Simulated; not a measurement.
# Si2V6, a composed functional: a self-consistent calculation at fixed positions

Program: an electronic-structure code (development build), plane waves with its own PAW datasets. The cell is disordered. It was generated, and needn't be a real material.

## Input

Lengths are in Å, energies in eV and positions fractional. Keys for the starting density, mixing and convergence are left out.

```yaml
crystal:
  lattice:
    - [4.279374, 0.292512, -0.459295]
    - [0.197089, 6.268894, 0.370862]
    - [0.617651, 0.378086, 4.425862]
  atoms:
    - { symbol: Si, position: [0.366287, 0.389324, 0.773004] }
    - { symbol: Si, position: [0.63707, 0.283839, 0.412905] }
    - { symbol: V, position: [0.631554, 0.88269, 0.506303] }
    - { symbol: V, position: [0.627474, 0.663547, 0.06325] }
    - { symbol: V, position: [0.870675, 0.302022, 0.883964] }
    - { symbol: V, position: [0.133712, 0.739676, 0.760449] }
    - { symbol: V, position: [0.116989, 0.084405, 0.35447] }
    - { symbol: V, position: [0.136681, 0.498413, 0.308217] }
kpoints:
  mp_grid: { grid: [4, 3, 4], shift: [0.0, 0.0, 0.0] }
magnetization:
  spin_polarized: false
scf:
  occupations: { method: methfessel_paxton, width: 0.0621 }
  lower_state_search: "off"
hamiltonian:
  pseudopotentials: { kind: paw }
  xc: { exchange: { rpw86: 0.13, slater: 0.87 }, correlation: pbe }
basis:
  ecutwfc: 420
```

## Result

- Free energy: -18293.6554 eV per cell, -2286.7069 eV per atom (its zero depends on the PAW datasets)
- Energy extrapolated to zero smearing: -18293.6549 eV per cell
- Valence electrons: 86
- k-points at the start of the run: 26
- Spin: not polarised

Electrons near each atom are the smooth valence density's integral over a sphere (radii in Å: Si 1.40, V 1.40). The spheres may overlap, only waves up to 11 Å⁻¹ are summed, and the values aren't ionic charges.

| Atom | Electrons |
|---|---|
| Si 1 | 4.27 |
| Si 2 | 4.16 |
| V 3 | 12.35 |
| V 4 | 12.44 |
| V 5 | 12.67 |
| V 6 | 12.48 |
| V 7 | 12.38 |
| V 8 | 12.61 |

Long-wave Fourier components of the smooth valence density, as its integral over the cell times exp(-iG·r), in electrons:

| h k l | d, Å | Re | Im |
|---|---|---|---|
| 0 1 0 | 6.191 | -6.46 | 7.40 |
| 0 0 1 | 4.435 | -4.06 | -3.11 |
| 1 0 0 | 4.294 | 11.3 | 0.13 |
| 0 1 1 | 3.879 | -20.2 | 0.09 |
| 1 1 0 | 3.684 | -2.63 | -9.32 |
| 1 -1 0 | 3.391 | -3.06 | 13.5 |
| 0 1 -1 | 3.382 | -10.6 | -1.61 |
| 1 0 1 | 3.123 | -5.17 | 9.51 |
| 0 2 0 | 3.095 | -6.47 | -0.55 |
| 1 0 -1 | 3.049 | 4.60 | 7.46 |
| 1 1 1 | 2.994 | 3.72 | 0.58 |
| 1 -1 -1 | 2.775 | -7.94 | 9.36 |
| 0 2 1 | 2.729 | -24.3 | -26.6 |
| 1 1 -1 | 2.696 | 13.3 | -20.8 |

This state isn't known to be the ground state.
